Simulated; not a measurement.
# Ti6Si2C4, PBE: a self-consistent calculation at fixed positions

Program: an electronic-structure code (development build), plane waves with its own PAW datasets. The cell matches entry 9009647 of the Crystallography Open Database, at 1.046 times its volume per atom.

## Input

Lengths are in Å, energies in eV and positions fractional. Keys for the starting density, mixing and convergence are left out.

```yaml
crystal:
  lattice:
    - [1.55181, 2.687812, 0.0]
    - [-1.55181, 2.687812, 0.0]
    - [0.0, 0.0, 17.889341]
  atoms:
    - { symbol: Ti, position: [0.0, 0.0, 0.0] }
    - { symbol: Ti, position: [0.0, 0.0, 0.5] }
    - { symbol: Ti, position: [0.66667, 0.66666, 0.1355] }
    - { symbol: Ti, position: [0.33334, 0.33333, 0.6355] }
    - { symbol: Ti, position: [0.66667, 0.66666, 0.3645] }
    - { symbol: Ti, position: [0.33333, 0.33333, 0.8645] }
    - { symbol: Si, position: [0.0, 0.0, 0.25] }
    - { symbol: Si, position: [0.0, 0.0, 0.75] }
    - { symbol: C, position: [0.33333, 0.33334, 0.0722] }
    - { symbol: C, position: [0.66666, 0.66667, 0.5722] }
    - { symbol: C, position: [0.33333, 0.33334, 0.4278] }
    - { symbol: C, position: [0.66667, 0.66667, 0.9278] }
kpoints:
  mp_grid: { grid: [7, 7, 1], shift: [0.0, 0.0, 0.5] }
magnetization:
  spin_polarized: false
scf:
  occupations: { method: fermi_dirac }
  lower_state_search: "off"
hamiltonian:
  pseudopotentials: { kind: paw }
  xc: pbe
basis:
  ecutwfc: 420
```

## Result

- Free energy: -17283.3341 eV per cell, -1440.2778 eV per atom (its zero depends on the PAW datasets)
- Energy extrapolated to zero smearing: -17283.2272 eV per cell
- Valence electrons: 96
- k-points at the start of the run: 8
- Spin: not polarised

Electrons near each atom are the smooth valence density's integral over a sphere (radii in Å: Ti 1.40, Si 1.40, C 1.06). The spheres may overlap, only waves up to 11 Å⁻¹ are summed, and the values aren't ionic charges.

| Atom | Electrons |
|---|---|
| Ti 1 | 11.38 |
| Ti 2 | 11.38 |
| Ti 3 | 11.30 |
| Ti 4 | 11.30 |
| Ti 5 | 11.30 |
| Ti 6 | 11.30 |
| Si 7 | 3.29 |
| Si 8 | 3.29 |
| C 9 | 3.93 |
| C 10 | 3.93 |
| C 11 | 3.93 |
| C 12 | 3.93 |

Long-wave Fourier components of the smooth valence density, as its integral over the cell times exp(-iG·r), in electrons:

| h k l | d, Å | Re | Im |
|---|---|---|---|
| 0 0 2 | 8.945 | 18.9 | 0.00 |
| 0 0 4 | 4.472 | -16.0 | 0.00 |
| 0 0 6 | 2.982 | 14.8 | 0.00 |
| 0 1 0 | 2.688 | -2.73 | 0.00 |
| 1 0 0 | 2.688 | -2.73 | 0.00 |
| 1 1 0 | 2.688 | -2.73 | 0.00 |
| 0 1 1 | 2.658 | 13.9 | 0.00 |
| 0 1 -1 | 2.658 | -13.9 | 0.00 |
| 1 0 1 | 2.658 | 13.9 | 0.00 |
| 1 0 -1 | 2.658 | -13.9 | 0.00 |
| 1 1 1 | 2.658 | -13.9 | 0.00 |
| 1 1 -1 | 2.658 | 13.9 | 0.00 |
| 0 1 2 | 2.574 | 10.7 | 0.00 |
| 0 1 -2 | 2.574 | 10.7 | 0.00 |

This state isn't known to be the ground state.
